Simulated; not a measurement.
# Rh3Pa, HSE06: a self-consistent calculation at fixed positions

Program: an electronic-structure code (development build), plane waves with its own PAW datasets. The cell is strained, with displaced atoms. It was generated, and needn't be a real material.

## Input

Lengths are in Å, energies in eV and positions fractional. Keys for the starting density, mixing and convergence are left out.

```yaml
crystal:
  lattice:
    - [4.192649, 0.01297, 0.077178]
    - [0.01297, 4.116724, -0.032873]
    - [0.077178, -0.032873, 4.037206]
  atoms:
    - { symbol: Rh, position: [0.004215, 0.504698, 0.488909], spin: 1.0 }
    - { symbol: Rh, position: [0.490245, 0.004861, 0.517552], spin: 1.0 }
    - { symbol: Rh, position: [0.499331, 0.510835, 0.984668], spin: 1.0 }
    - { symbol: Pa, position: [0.995518, 0.013773, 0.979294] }
kpoints:
  mp_grid: { grid: [3, 3, 3], shift: [0, 0, 0] }
magnetization:
  spin_polarized: true
scf:
  occupations: { method: fermi_dirac }
hamiltonian:
  pseudopotentials: { kind: paw }
  xc: hse06
basis:
  ecutwfc: 420
```

## Result

The hybrid ran on the mesh above. Its free energy and density were then corrected to a 4×5×5 mesh, by adding the change that a PBE run showed between the two meshes.

- Free energy: -32866.8321 eV per cell, -8216.7080 eV per atom (its zero depends on the PAW datasets)
- Valence electrons: 64
- k-points at the start of the run: 14
- Spin: collinear, with every site's spin moment under 0.01 μB

Electrons near each atom are the smooth valence density's integral over a sphere (radii in Å: Rh 1.40, Pa 1.40). The spheres may overlap, only waves up to 11 Å⁻¹ are summed, and the values aren't ionic charges.

| Atom | Electrons |
|---|---|
| Rh 1 | 16.36 |
| Rh 2 | 16.36 |
| Rh 3 | 16.32 |
| Pa 4 | 9.71 |

Long-wave Fourier components of the smooth valence density, as its integral over the cell times exp(-iG·r), in electrons:

| h k l | d, Å | Re | Im |
|---|---|---|---|
| 1 0 0 | 4.190 | -5.94 | -1.02 |
| 0 1 0 | 4.116 | -5.99 | 0.25 |
| 0 0 1 | 4.035 | -6.02 | 2.73 |
| 1 0 1 | 2.963 | -6.17 | -1.33 |
| 1 1 0 | 2.946 | -6.17 | -0.69 |
| 1 -1 0 | 2.927 | -6.17 | 0.25 |
| 0 1 -1 | 2.905 | -6.13 | -1.12 |
| 0 1 1 | 2.858 | -6.03 | 1.79 |
| 1 0 -1 | 2.853 | -6.23 | 3.26 |
| 1 -1 1 | 2.413 | 28.3 | 2.58 |
| 1 1 1 | 2.396 | 28.2 | -0.09 |
| 1 1 -1 | 2.363 | 27.4 | -1.69 |
| 1 -1 -1 | 2.328 | 26.9 | 0.87 |
| 2 0 0 | 2.095 | 23.1 | 0.65 |

This state isn't known to be the ground state.
